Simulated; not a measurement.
# Cs2Se6Bi2Cd2, PBE: a self-consistent calculation at fixed positions

Program: an electronic-structure code (development build), plane waves with its own PAW datasets. The cell is a known structure type with other elements put in, then strained and with its atoms displaced. It was generated, and needn't be a real material.

## Input

Lengths are in Å, energies in eV and positions fractional. Keys for the starting density, mixing and convergence are left out.

```yaml
crystal:
  lattice:
    - [4.242879, -0.012164, -0.001706]
    - [2.144667, -8.128976, -0.014714]
    - [0.004503, -0.019157, -11.2271]
  atoms:
    - { symbol: Cs, position: [0.790227, 0.52442, 0.753805] }
    - { symbol: Cs, position: [0.217406, 0.50684, 0.245259] }
    - { symbol: Se, position: [0.350945, 0.239897, 0.946681] }
    - { symbol: Se, position: [0.628017, 0.770186, 0.453552] }
    - { symbol: Se, position: [0.636394, 0.729771, 0.054321] }
    - { symbol: Se, position: [0.412776, 0.231928, 0.58214] }
    - { symbol: Bi, position: [0.903892, 0.029866, 0.016916] }
    - { symbol: Bi, position: [0.099379, 0.995788, 0.49945] }
    - { symbol: Se, position: [0.028925, 0.898846, 0.763686] }
    - { symbol: Se, position: [0.96473, 0.093516, 0.25584] }
    - { symbol: Cd, position: [0.408748, 0.045196, 0.747522] }
    - { symbol: Cd, position: [0.590372, 0.887028, 0.269859] }
kpoints:
  mp_grid: { grid: [5, 3, 2], shift: [0.0, 0.5, 0.5] }
magnetization:
  spin_polarized: false
scf:
  occupations: { method: fermi_dirac }
  lower_state_search: "off"
hamiltonian:
  pseudopotentials: { kind: paw }
  xc: pbe
basis:
  ecutwfc: 420
```

## Result

- Free energy: -85464.1131 eV per cell, -7122.0094 eV per atom (its zero depends on the PAW datasets)
- Energy extrapolated to zero smearing: -85464.1128 eV per cell
- Valence electrons: 184
- k-points at the start of the run: 15
- Spin: not polarised

Electrons near each atom are the smooth valence density's integral over a sphere (radii in Å: Cs 1.40, Se 1.40, Bi 1.40, Cd 1.40). The spheres may overlap, only waves up to 11 Å⁻¹ are summed, and the values aren't ionic charges.

| Atom | Electrons |
|---|---|
| Cs 1 | 6.68 |
| Cs 2 | 6.69 |
| Se 3 | 15.03 |
| Se 4 | 15.28 |
| Se 5 | 14.92 |
| Se 6 | 15.07 |
| Bi 7 | 12.68 |
| Bi 8 | 12.75 |
| Se 9 | 15.24 |
| Se 10 | 15.09 |
| Cd 11 | 19.10 |
| Cd 12 | 18.98 |

Long-wave Fourier components of the smooth valence density, as its integral over the cell times exp(-iG·r), in electrons:

| h k l | d, Å | Re | Im |
|---|---|---|---|
| 0 0 1 | 11.227 | -0.60 | 1.67 |
| 0 1 0 | 8.123 | 71.3 | 6.79 |
| 0 1 1 | 6.592 | 13.9 | -0.95 |
| 0 1 -1 | 6.570 | -26.3 | -7.48 |
| 0 0 2 | 5.614 | -9.94 | 0.11 |
| 0 1 2 | 4.625 | -22.3 | -0.49 |
| 0 1 -2 | 4.611 | -10.1 | -9.27 |
| 1 1 0 | 4.111 | -29.9 | -7.13 |
| 1 0 0 | 4.099 | -18.6 | 2.07 |
| 0 2 0 | 4.061 | 2.91 | -2.00 |
| 1 1 1 | 3.862 | -9.33 | 2.89 |
| 1 1 -1 | 3.858 | 13.1 | 10.2 |
| 1 0 -1 | 3.851 | -20.4 | 9.39 |
| 1 0 1 | 3.851 | 31.3 | 3.24 |

This state isn't known to be the ground state.
